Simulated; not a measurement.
# Y4Hg2O8, PBE: a self-consistent calculation at fixed positions

Program: an electronic-structure code (development build), plane waves with its own PAW datasets. The cell is a known structure type with other elements put in, then strained and with its atoms displaced. It was generated, and needn't be a real material.

## Input

Lengths are in Å, energies in eV and positions fractional. Keys for the starting density, mixing and convergence are left out.

```yaml
crystal:
  lattice:
    - [-0.101937, 3.659956, -0.03284]
    - [6.868254, -2.021368, -0.145831]
    - [1.532255, 1.868325, -8.76247]
  atoms:
    - { symbol: "Y", position: [0.290459, 0.258457, 0.530557] }
    - { symbol: "Y", position: [0.643048, 0.772967, 0.469549] }
    - { symbol: "Y", position: [0.171947, 0.452134, 0.186804] }
    - { symbol: "Y", position: [0.885016, 0.560535, 0.81325] }
    - { symbol: Hg, position: [0.463227, 0.064383, 0.183184] }
    - { symbol: Hg, position: [0.4914, 0.927231, 0.832139] }
    - { symbol: O, position: [0.231009, 0.791438, 0.257115] }
    - { symbol: O, position: [0.704796, 0.257769, 0.71836] }
    - { symbol: O, position: [0.332909, 0.668817, 0.961277] }
    - { symbol: O, position: [0.681467, 0.361844, 0.048767] }
    - { symbol: O, position: [0.159979, 0.873121, 0.61968] }
    - { symbol: O, position: [0.936827, 0.146316, 0.397614] }
    - { symbol: O, position: [0.602763, 0.494622, 0.352102] }
    - { symbol: O, position: [0.429753, 0.528384, 0.645148] }
kpoints:
  mp_grid: { grid: [5, 3, 2], shift: [0.5, 0.5, 0.0] }
magnetization:
  spin_polarized: false
scf:
  occupations: { method: cold, width: 0.0413 }
  lower_state_search: "off"
hamiltonian:
  pseudopotentials: { kind: paw }
  xc: pbe
basis:
  ecutwfc: 420
```

## Result

- Free energy: -47574.5796 eV per cell, -3398.1843 eV per atom (its zero depends on the PAW datasets)
- Energy extrapolated to zero smearing: -47574.5796 eV per cell
- Valence electrons: 132
- k-points at the start of the run: 16
- Spin: not polarised

Electrons near each atom are the smooth valence density's integral over a sphere (radii in Å: Y 1.40, Hg 1.40, O 0.95). The spheres may overlap, only waves up to 11 Å⁻¹ are summed, and the values aren't ionic charges.

| Atom | Electrons |
|---|---|
| Y 1 | 9.28 |
| Y 2 | 9.02 |
| Y 3 | 8.87 |
| Y 4 | 8.91 |
| Hg 5 | 18.94 |
| Hg 6 | 18.77 |
| O 7 | 5.70 |
| O 8 | 5.56 |
| O 9 | 5.74 |
| O 10 | 5.68 |
| O 11 | 5.60 |
| O 12 | 5.69 |
| O 13 | 5.74 |
| O 14 | 5.75 |

Long-wave Fourier components of the smooth valence density, as its integral over the cell times exp(-iG·r), in electrons:

| h k l | d, Å | Re | Im |
|---|---|---|---|
| 0 0 1 | 8.705 | -1.13 | -0.79 |
| 0 1 0 | 6.671 | 7.03 | 2.18 |
| 0 1 1 | 5.902 | -10.7 | 1.41 |
| 0 1 -1 | 4.843 | 14.1 | 4.47 |
| 0 0 2 | 4.352 | -17.3 | -0.69 |
| 0 1 2 | 4.037 | -25.1 | 1.84 |
| 1 -1 0 | 3.530 | -23.5 | -2.94 |
| 1 -1 1 | 3.482 | -32.6 | -7.13 |
| 1 0 1 | 3.454 | -16.5 | -1.49 |
| 1 0 0 | 3.361 | -31.2 | -7.53 |
| 0 2 1 | 3.349 | 4.77 | -2.34 |
| 0 1 -2 | 3.349 | 6.17 | -2.45 |
| 0 2 0 | 3.335 | 10.7 | 4.76 |
| 1 -1 -1 | 3.095 | -26.2 | -0.06 |

This state isn't known to be the ground state.
